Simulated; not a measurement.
# B6Ni3La2, revPBE +U: a self-consistent calculation at fixed positions

Program: an electronic-structure code (development build), plane waves with its own PAW datasets. The cell is a known structure type with other elements put in, at an estimated volume. It was generated, and needn't be a real material.

## Input

Lengths are in Å, energies in eV and positions fractional. Keys for the starting density, mixing and convergence are left out.

```yaml
crystal:
  lattice:
    - [4.014851, 4.538412, 0.0]
    - [4.014851, -4.538412, 0.0]
    - [0.0, 0.0, -3.619154]
  atoms:
    - { symbol: B, position: [0.391, 0.077, 0.5] }
    - { symbol: B, position: [0.609, 0.923, 0.5] }
    - { symbol: B, position: [0.077, 0.391, 0.5] }
    - { symbol: B, position: [0.923, 0.609, 0.5] }
    - { symbol: Ni, position: [0.0, 0.0, 0.5] }
    - { symbol: B, position: [0.376, 0.376, 0.5] }
    - { symbol: B, position: [0.624, 0.624, 0.5] }
    - { symbol: Ni, position: [0.223, 0.223, 0.0] }
    - { symbol: Ni, position: [0.777, 0.777, 0.0] }
    - { symbol: La, position: [0.2768, 0.7232, 0.0] }
    - { symbol: La, position: [0.7232, 0.2768, 0.0] }
kpoints:
  mp_grid: { grid: [3, 3, 5], shift: [0.5, 0.5, 0.5] }
magnetization:
  spin_polarized: false
scf:
  occupations: { method: gaussian, width: 0.1795 }
  lower_state_search: "off"
hamiltonian:
  pseudopotentials: { kind: paw }
  xc: revpbe
  hubbard:
    projectors: all-electron-ortho-atomic
    sites: [{ species: Ni, l: d, u_eff: 2.85 }]
basis:
  ecutwfc: 420
```

## Result

- Free energy: -30983.5149 eV per cell, -2816.6832 eV per atom (its zero depends on the PAW datasets)
- Energy extrapolated to zero smearing: -30983.4774 eV per cell
- Valence electrons: 94
- k-points at the start of the run: 12
- Spin: not polarised

Electrons near each atom are the smooth valence density's integral over a sphere (radii in Å: B 1.15, Ni 1.38, La 1.40). The spheres may overlap, only waves up to 11 Å⁻¹ are summed, and the values aren't ionic charges.

| Atom | Electrons |
|---|---|
| B 1 | 3.01 |
| B 2 | 3.01 |
| B 3 | 3.01 |
| B 4 | 3.01 |
| Ni 5 | 17.79 |
| B 6 | 3.00 |
| B 7 | 3.00 |
| Ni 8 | 17.99 |
| Ni 9 | 17.99 |
| La 10 | 8.39 |
| La 11 | 8.39 |

Eigenvalues of the Hubbard occupation matrices (for one spin):

- Ni 5 3d: 0.79 0.86 0.87 0.95 0.95
- Ni 8 3d: 0.79 0.84 0.89 0.93 0.94
- Ni 9 3d: 0.79 0.84 0.89 0.93 0.94

Long-wave Fourier components of the smooth valence density, as its integral over the cell times exp(-iG·r), in electrons:

| h k l | d, Å | Re | Im |
|---|---|---|---|
| 0 1 0 | 6.014 | 16.5 | 0.00 |
| 1 0 0 | 6.014 | 16.5 | 0.00 |
| 1 -1 0 | 4.538 | 35.4 | 0.00 |
| 1 1 0 | 4.015 | -9.10 | 0.00 |
| 0 0 1 | 3.619 | 14.8 | 0.00 |
| 0 1 1 | 3.101 | -8.82 | 0.00 |
| 0 1 -1 | 3.101 | -8.82 | 0.00 |
| 1 0 1 | 3.101 | -8.82 | 0.00 |
| 1 0 -1 | 3.101 | -8.82 | 0.00 |
| 0 2 0 | 3.007 | -17.4 | 0.00 |
| 2 0 0 | 3.007 | -17.4 | 0.00 |
| 1 -2 0 | 2.831 | 18.9 | 0.00 |
| 2 -1 0 | 2.831 | 18.9 | 0.00 |
| 1 -1 1 | 2.830 | 5.95 | 0.00 |

This state isn't known to be the ground state.
